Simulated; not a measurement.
# O2Tm2Se, PBEsol: a self-consistent calculation at fixed positions

Program: an electronic-structure code (development build), plane waves with its own PAW datasets. The cell is a known structure type with other elements put in, then strained and with its atoms displaced. It was generated, and needn't be a real material.

## Input

Lengths are in Å, energies in eV and positions fractional. Keys for the starting density, mixing and convergence are left out.

```yaml
crystal:
  lattice:
    - [3.775216, 0.084816, -0.080683]
    - [-1.814155, 3.234887, 0.102993]
    - [-0.143394, 0.128573, 6.623755]
  atoms:
    - { symbol: O, position: [0.298202, 0.63082, 0.626379] }
    - { symbol: O, position: [0.64145, 0.300855, 0.363646] }
    - { symbol: Tm, position: [0.342465, 0.589297, 0.280465], spin: 2, spin_axis: [-0.02164, 0.0194, 0.99958] }
    - { symbol: Tm, position: [0.646149, 0.355806, 0.72052], spin: -2, spin_axis: [-0.02164, 0.0194, 0.99958] }
    - { symbol: Se, position: [0.995366, 0.945381, 0.020911] }
kpoints:
  mp_grid: { grid: [5, 6, 3], shift: [0.5, 0.0, 0.5] }
magnetization:
  noncollinear: true
  spin_orbit: false
scf:
  occupations: { method: fermi_dirac }
hamiltonian:
  pseudopotentials: { kind: paw }
  xc: pbesol
basis:
  ecutwfc: 420
```

## Result

- Free energy: -32144.8915 eV per cell, -6428.9783 eV per atom (its zero depends on the PAW datasets)
- Energy extrapolated to zero smearing: -32144.6744 eV per cell
- Valence electrons: 74
- k-points at the start of the run: 46
- Spin: spinor wavefunctions
- Total spin moment of the cell: about (0.0, 0.0, 0.2) μB

Electrons near each atom are the smooth valence density's integral over a sphere (radii in Å: O 0.95, Tm 1.40, Se 1.40). The spheres may overlap, only waves up to 11 Å⁻¹ are summed, and the values aren't ionic charges. The spin moments are the program's own, under a smooth weight round each atom that overlaps its neighbours', so an atom can show some of a neighbour's spin and they needn't add up to the total.

| Atom | Electrons | Spin moment (x, y, z), μB |
|---|---|---|
| O 1 | 5.69 | 0.00, 0.00, -0.06 |
| O 2 | 5.72 | 0.00, 0.00, 0.14 |
| Tm 3 | 21.23 | -0.04, 0.03, 1.72 |
| Tm 4 | 21.00 | 0.04, -0.03, -1.65 |
| Se 5 | 15.23 | 0.00, 0.00, 0.03 |

Long-wave Fourier components of the smooth valence density, as the integral over the cell of the density times exp(-iG·r), in electrons:

| h k l | d, Å | Re | Im |
|---|---|---|---|
| 0 0 1 | 6.615 | -0.98 | -2.16 |
| 1 0 0 | 3.334 | -12.1 | -1.25 |
| 0 0 2 | 3.308 | -20.3 | -2.88 |
| 0 1 0 | 3.273 | -18.0 | -1.34 |
| 1 -1 0 | 3.203 | 2.14 | -2.88 |
| 1 0 -1 | 3.000 | 36.4 | 2.41 |
| 0 1 1 | 2.981 | 32.7 | 5.86 |
| 1 0 1 | 2.955 | -2.25 | 0.10 |
| 1 -1 -1 | 2.950 | -9.89 | 1.49 |
| 0 1 -1 | 2.888 | 2.32 | 3.70 |
| 1 -1 1 | 2.821 | 36.9 | -8.71 |
| 0 1 2 | 2.374 | 27.3 | 4.55 |
| 1 0 -2 | 2.370 | 21.9 | 3.76 |
| 1 -1 -2 | 2.370 | 15.6 | -1.59 |

A later search on this cell and these settings reached a state 6.1 meV per atom lower, so the state above isn't the ground state. An open f shell has many self-consistent states, and a run often ends in a higher one.
